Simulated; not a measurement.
# Cd2Te2N4H8, r2SCAN: a self-consistent calculation at fixed positions

Program: an electronic-structure code (development build), plane waves with its own PAW datasets. The cell is a known structure type with other elements put in, at an estimated volume. It was generated, and needn't be a real material.

## Input

Lengths are in Å, energies in eV and positions fractional. Keys for the starting density, mixing and convergence are left out.

```yaml
crystal:
  lattice:
    - [4.316948, 0.0, 0.0]
    - [0.0, 7.060667, 0.0]
    - [-1.158824, 0.0, 7.376519]
  atoms:
    - { symbol: Cd, position: [0.7668, 0.9555, 0.5505] }
    - { symbol: Cd, position: [0.2332, 0.4555, 0.4495] }
    - { symbol: Te, position: [0.78305, 0.3284, 0.62736] }
    - { symbol: Te, position: [0.21695, 0.8284, 0.37264] }
    - { symbol: "N", position: [0.831, 0.836, 0.8168] }
    - { symbol: "N", position: [0.169, 0.336, 0.1832] }
    - { symbol: H, position: [0.812, 0.689093, 0.805491] }
    - { symbol: H, position: [0.188, 0.189093, 0.194509] }
    - { symbol: H, position: [0.057964, 0.866337, 0.880531] }
    - { symbol: H, position: [0.942036, 0.366337, 0.119469] }
    - { symbol: "N", position: [0.606, 0.904, 0.9323] }
    - { symbol: "N", position: [0.394, 0.404, 0.0677] }
    - { symbol: H, position: [0.602, 0.0404, 0.9186] }
    - { symbol: H, position: [0.398, 0.5404, 0.0814] }
    - { symbol: H, position: [0.7532, 0.8815, 0.0581] }
    - { symbol: H, position: [0.2468, 0.3815, 0.9419] }
kpoints:
  mp_grid: { grid: [4, 3, 3], shift: [0.0, 0.5, 0.5] }
magnetization:
  spin_polarized: false
scf:
  occupations: { method: gaussian, width: 0.2586 }
  lower_state_search: "off"
hamiltonian:
  pseudopotentials: { kind: paw }
  xc: r2scan
total_charge: -2
basis:
  ecutwfc: 500
```

## Result

- Free energy: -32178.4493 eV per cell, -2011.1531 eV per atom (its zero depends on the PAW datasets)
- Energy extrapolated to zero smearing: -32178.3665 eV per cell
- Valence electrons: 102
- k-points at the start of the run: 14
- Spin: not polarised

Electrons near each atom are the smooth valence density's integral over a sphere (radii in Å: Cd 1.40, Te 1.40, N 1.02, H 0.66). The spheres may overlap, only waves up to 11 Å⁻¹ are summed, and the values aren't ionic charges.

| Atom | Electrons |
|---|---|
| Cd 1 | 19.09 |
| Cd 2 | 19.09 |
| Te 3 | 14.37 |
| Te 4 | 14.37 |
| N 5 | 5.50 |
| N 6 | 5.50 |
| H 7 | 0.93 |
| H 8 | 0.93 |
| H 9 | 0.93 |
| H 10 | 0.93 |
| N 11 | 5.47 |
| N 12 | 5.47 |
| H 13 | 1.08 |
| H 14 | 1.08 |
| H 15 | 0.91 |
| H 16 | 0.91 |

Long-wave Fourier components of the smooth valence density, as its integral over the cell times exp(-iG·r), in electrons:

| h k l | d, Å | Re | Im |
|---|---|---|---|
| 0 0 1 | 7.377 | -38.0 | 0.00 |
| 0 1 1 | 5.101 | 3.19 | 8.88 |
| 0 1 -1 | 5.101 | -3.19 | -8.88 |
| 1 0 0 | 4.265 | 6.59 | 0.00 |
| 1 0 -1 | 3.969 | 24.5 | 0.00 |
| 0 0 2 | 3.688 | 24.5 | 0.00 |
| 1 1 0 | 3.650 | 0.90 | 26.9 |
| 1 -1 0 | 3.650 | -0.90 | 26.9 |
| 0 2 0 | 3.530 | 12.6 | 48.4 |
| 1 0 1 | 3.466 | -42.2 | 0.00 |
| 1 1 -1 | 3.459 | -10.2 | -13.0 |
| 1 -1 -1 | 3.459 | 10.2 | -13.0 |
| 0 1 2 | 3.269 | -21.6 | 1.47 |
| 0 1 -2 | 3.269 | 21.6 | -1.47 |

This state isn't known to be the ground state.
